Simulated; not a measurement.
# F6BaAgRb2, a composed functional: a self-consistent calculation at fixed positions

Program: an electronic-structure code (development build), plane waves with its own PAW datasets. The cell is a known structure type with other elements put in, then strained and with its atoms displaced. It was generated, and needn't be a real material.

## Input

Lengths are in Å, energies in eV and positions fractional. Keys for the starting density, mixing and convergence are left out.

```yaml
crystal:
  lattice:
    - [-0.000411, 4.594337, 4.594739]
    - [4.594168, -3.3e-05, 4.594361]
    - [4.594311, 4.594103, -0.000177]
  atoms:
    - { symbol: F, position: [0.774401, 0.235628, 0.219556] }
    - { symbol: F, position: [0.239394, 0.765483, 0.229267] }
    - { symbol: F, position: [0.232389, 0.766738, 0.757525] }
    - { symbol: F, position: [0.776146, 0.219374, 0.771007] }
    - { symbol: F, position: [0.233507, 0.228655, 0.77496] }
    - { symbol: F, position: [0.749526, 0.772797, 0.234386] }
    - { symbol: Ba, position: [0.508664, 0.492605, 0.487887] }
    - { symbol: Ag, position: [0.989133, 0.006329, 0.006733] }
    - { symbol: Rb, position: [0.271146, 0.250399, 0.23253] }
    - { symbol: Rb, position: [0.756425, 0.740233, 0.736394] }
kpoints:
  mp_grid: { grid: [4, 4, 4], shift: [0.0, 0.0, 0.0] }
magnetization:
  spin_polarized: false
scf:
  occupations: { method: gaussian, width: 0.0136 }
  lower_state_search: "off"
hamiltonian:
  pseudopotentials: { kind: paw }
  xc: { exchange: { pbe: 0.41, slater: 0.59 }, correlation: pbe }
basis:
  ecutwfc: 420
```

## Result

- Free energy: -24436.3183 eV per cell, -2443.6318 eV per atom (its zero depends on the PAW datasets)
- Energy extrapolated to zero smearing: -24436.3171 eV per cell
- Valence electrons: 89
- k-points at the start of the run: 36
- Spin: not polarised

Electrons near each atom are the smooth valence density's integral over a sphere (radii in Å: F 0.96, Ba 1.40, Ag 1.40, Rb 1.40). The spheres may overlap, only waves up to 11 Å⁻¹ are summed, and the values aren't ionic charges.

| Atom | Electrons |
|---|---|
| F 1 | 6.69 |
| F 2 | 6.66 |
| F 3 | 6.64 |
| F 4 | 6.67 |
| F 5 | 6.66 |
| F 6 | 6.66 |
| Ba 7 | 7.49 |
| Ag 8 | 18.18 |
| Rb 9 | 7.42 |
| Rb 10 | 7.42 |

Long-wave Fourier components of the smooth valence density, as its integral over the cell times exp(-iG·r), in electrons:

| h k l | d, Å | Re | Im |
|---|---|---|---|
| 1 0 0 | 5.306 | 12.8 | 1.40 |
| 0 0 1 | 5.305 | 14.7 | -1.08 |
| 0 1 0 | 5.305 | 14.1 | -0.86 |
| 1 1 1 | 5.305 | 13.7 | -0.56 |
| 1 1 0 | 4.595 | 22.5 | 0.10 |
| 0 1 1 | 4.594 | 22.5 | -2.74 |
| 1 0 1 | 4.594 | 22.6 | 1.98 |
| 1 0 -1 | 3.249 | 15.2 | -1.19 |
| 2 1 1 | 3.249 | 15.2 | 0.34 |
| 1 -1 0 | 3.249 | 15.4 | 1.83 |
| 0 1 -1 | 3.249 | 15.6 | -2.41 |
| 1 2 1 | 3.249 | 15.2 | 0.36 |
| 1 1 2 | 3.249 | 15.3 | -0.29 |
| 2 1 0 | 2.771 | 9.86 | 0.82 |

This state isn't known to be the ground state.
